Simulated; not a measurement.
# Cr4Yb4Ge4, r2SCAN +U: a self-consistent calculation at fixed positions

Program: an electronic-structure code (development build), plane waves with its own PAW datasets. The cell is a known structure type with other elements put in, at an estimated volume. It was generated, and needn't be a real material.

## Input

Lengths are in Å, energies in eV and positions fractional. Keys for the starting density, mixing and convergence are left out.

```yaml
crystal:
  lattice:
    - [5.25894189, 1.93560062, 0.0]
    - [4.06086336, 0.0, -5.27693986]
    - [-1.19807852, 5.80679988, -5.27693986]
  atoms:
    - { symbol: Cr, position: [0.298935, 0.507595, 0.900355], spin: 3.0 }
    - { symbol: Cr, position: [0.798935, 0.007595, 0.400355], spin: -3.0 }
    - { symbol: Cr, position: [0.201065, 0.992405, 0.599645], spin: 3.0 }
    - { symbol: Cr, position: [0.701065, 0.492405, 0.099645], spin: -3.0 }
    - { symbol: Yb, position: [0.16075, 0.49789, 0.27975], spin: 1.0 }
    - { symbol: Yb, position: [0.66075, 0.99789, 0.77975], spin: -1.0 }
    - { symbol: Yb, position: [0.33925, 0.00211, 0.22025], spin: 1.0 }
    - { symbol: Yb, position: [0.83925, 0.50211, 0.72025], spin: -1.0 }
    - { symbol: Ge, position: [0.232455, 0.882815, 0.922515] }
    - { symbol: Ge, position: [0.732455, 0.382815, 0.422515] }
    - { symbol: Ge, position: [0.267545, 0.617185, 0.577485] }
    - { symbol: Ge, position: [0.767545, 0.117185, 0.077485] }
kpoints:
  mp_grid: { grid: [4, 4, 3], shift: [0.0, 0.5, 0.5] }
magnetization:
  spin_polarized: true
scf:
  occupations: { method: methfessel_paxton, width: 0.0271 }
hamiltonian:
  pseudopotentials: { kind: paw }
  xc: r2scan
  hubbard:
    projectors: all-electron-ortho-atomic
    sites: [{ species: Yb, l: f, u_eff: 6.83 }]
basis:
  ecutwfc: 500
```

## Result

- Free energy: -85964.6820 eV per cell, -7163.7235 eV per atom (its zero depends on the PAW datasets)
- Energy extrapolated to zero smearing: -85964.6818 eV per cell
- Valence electrons: 208
- k-points at the start of the run: 24
- Spin: collinear

Electrons near each atom are the smooth valence density's integral over a sphere (radii in Å: Cr 1.40, Yb 1.40, Ge 1.40). The spheres may overlap, only waves up to 11 Å⁻¹ are summed, and the values aren't ionic charges. The spin moments are the program's own, from other spheres that don't overlap.

| Atom | Electrons | Spin moment, μB |
|---|---|---|
| Cr 1 | 13.56 | 2.83 |
| Cr 2 | 13.56 | -2.82 |
| Cr 3 | 13.56 | 2.83 |
| Cr 4 | 13.56 | -2.82 |
| Yb 5 | 22.26 | 0.01 |
| Yb 6 | 22.26 | -0.01 |
| Yb 7 | 22.26 | 0.01 |
| Yb 8 | 22.26 | -0.01 |
| Ge 9 | 13.51 | -0.04 |
| Ge 10 | 13.51 | 0.04 |
| Ge 11 | 13.51 | -0.04 |
| Ge 12 | 13.51 | 0.04 |

Long-wave Fourier components of the smooth valence density, as its integral over the cell times exp(-iG·r), in electrons:

| h k l | d, Å | Re | Im |
|---|---|---|---|
| 0 1 1 | 5.277 | -9.52 | 0.00 |
| 1 1 0 | 5.128 | 8.25 | 0.00 |
| 1 0 -1 | 4.168 | 3.83 | 0.00 |
| 1 0 1 | 3.511 | -30.3 | 0.00 |
| 0 0 2 | 3.511 | -30.3 | 0.00 |
| 1 1 2 | 3.346 | 22.5 | 0.00 |
| 0 1 -1 | 3.346 | 22.5 | 0.00 |
| 1 2 1 | 3.328 | -19.5 | 0.00 |
| 0 2 2 | 2.639 | -71.3 | 0.00 |
| 1 -1 0 | 2.628 | -44.0 | 0.00 |
| 0 1 3 | 2.628 | -44.1 | 0.00 |
| 1 -1 -2 | 2.591 | 45.8 | 0.00 |
| 2 1 1 | 2.591 | 78.1 | 0.00 |
| 1 1 -2 | 2.591 | 78.1 | 0.00 |

This state isn't known to be the ground state.
